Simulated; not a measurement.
# Ta4S12Ag4, PBE: a self-consistent calculation at fixed positions

Program: an electronic-structure code (development build), plane waves with its own PAW datasets. The cell is a slab in vacuum. It was generated, and needn't be a real material.

## Input

Lengths are in Å, energies in eV and positions fractional. Keys for the starting density, mixing and convergence are left out.

```yaml
crystal:
  lattice:
    - [3.43349, 0.0, 0.0]
    - [-1.695849, -10.649143, 0.0]
    - [0.0, 0.0, 24.75814307]
  atoms:
    - { symbol: Ta, position: [0.399631, 0.512705, 0.39780328] }
    - { symbol: Ta, position: [0.67879, 0.051087, 0.62280669] }
    - { symbol: Ta, position: [0.790782, 0.199217, 0.30977863] }
    - { symbol: Ta, position: [0.046631, 0.762308, 0.51678076] }
    - { symbol: S, position: [0.033925, 0.622928, 0.35202657] }
    - { symbol: S, position: [0.197406, 0.162184, 0.5630665] }
    - { symbol: S, position: [0.184126, 0.072711, 0.36480437] }
    - { symbol: S, position: [0.501094, 0.64589, 0.57217392] }
    - { symbol: Ag, position: [0.223006, 0.133096, 0.47028682] }
    - { symbol: Ag, position: [0.512045, 0.671235, 0.6801709] }
    - { symbol: Ag, position: [0.064204, 0.856265, 0.35972019] }
    - { symbol: Ag, position: [0.342694, 0.397505, 0.56332522] }
    - { symbol: S, position: [0.837133, 0.323037, 0.4116596] }
    - { symbol: S, position: [0.144628, 0.873348, 0.61388145] }
    - { symbol: S, position: [0.518651, 0.724734, 0.44224579] }
    - { symbol: S, position: [0.788915, 0.287943, 0.66804145] }
    - { symbol: S, position: [0.337032, 0.372108, 0.30756492] }
    - { symbol: S, position: [0.632877, 0.921724, 0.51564023] }
    - { symbol: S, position: [0.906416, 0.519714, 0.47979381] }
    - { symbol: S, position: [0.178911, 0.063993, 0.69243508] }
kpoints:
  mp_grid: { grid: [5, 2, 1], shift: [0.5, 0.5, 0.0] }
magnetization:
  spin_polarized: false
scf:
  occupations: { method: fermi_dirac }
hamiltonian:
  pseudopotentials: { kind: paw }
  xc: pbe
basis:
  ecutwfc: 420
```

## Result

- Free energy: -80921.5588 eV per cell, -4046.0779 eV per atom (its zero depends on the PAW datasets)
- Energy extrapolated to zero smearing: -80921.4166 eV per cell
- Valence electrons: 200
- k-points at the start of the run: 5
- Spin: not polarised

Electrons near each atom are the smooth valence density's integral over a sphere (radii in Å: Ta 1.40, S 1.32, Ag 1.40). The spheres may overlap, only waves up to 11 Å⁻¹ are summed, and the values aren't ionic charges.

| Atom | Electrons |
|---|---|
| Ta 1 | 11.30 |
| Ta 2 | 11.15 |
| Ta 3 | 10.96 |
| Ta 4 | 11.27 |
| S 5 | 5.61 |
| S 6 | 5.50 |
| S 7 | 5.43 |
| S 8 | 5.37 |
| Ag 9 | 17.99 |
| Ag 10 | 17.77 |
| Ag 11 | 18.04 |
| Ag 12 | 17.88 |
| S 13 | 5.25 |
| S 14 | 5.36 |
| S 15 | 5.47 |
| S 16 | 4.93 |
| S 17 | 5.36 |
| S 18 | 5.47 |
| S 19 | 5.29 |
| S 20 | 5.32 |

Long-wave Fourier components of the smooth valence density, as its integral over the cell times exp(-iG·r), in electrons:

| h k l | d, Å | Re | Im |
|---|---|---|---|
| 0 0 1 | 24.758 | -145 | -3.61 |
| 0 0 2 | 12.379 | 34.1 | 4.06 |
| 0 1 0 | 10.649 | 4.78 | 0.78 |
| 0 1 1 | 9.783 | -12.2 | -1.84 |
| 0 1 -1 | 9.783 | 6.81 | -0.05 |
| 0 0 3 | 8.253 | 34.7 | -0.45 |
| 0 1 2 | 8.073 | -0.35 | -1.13 |
| 0 1 -2 | 8.073 | -3.10 | -2.09 |
| 0 1 3 | 6.523 | 19.0 | 8.99 |
| 0 1 -3 | 6.523 | -9.91 | 7.25 |
| 0 0 4 | 6.189 | -25.6 | -6.37 |
| 0 1 4 | 5.351 | -15.6 | -9.91 |
| 0 1 -4 | 5.351 | 11.5 | -10.2 |
| 0 2 0 | 5.325 | -11.7 | -14.1 |

This state isn't known to be the ground state.
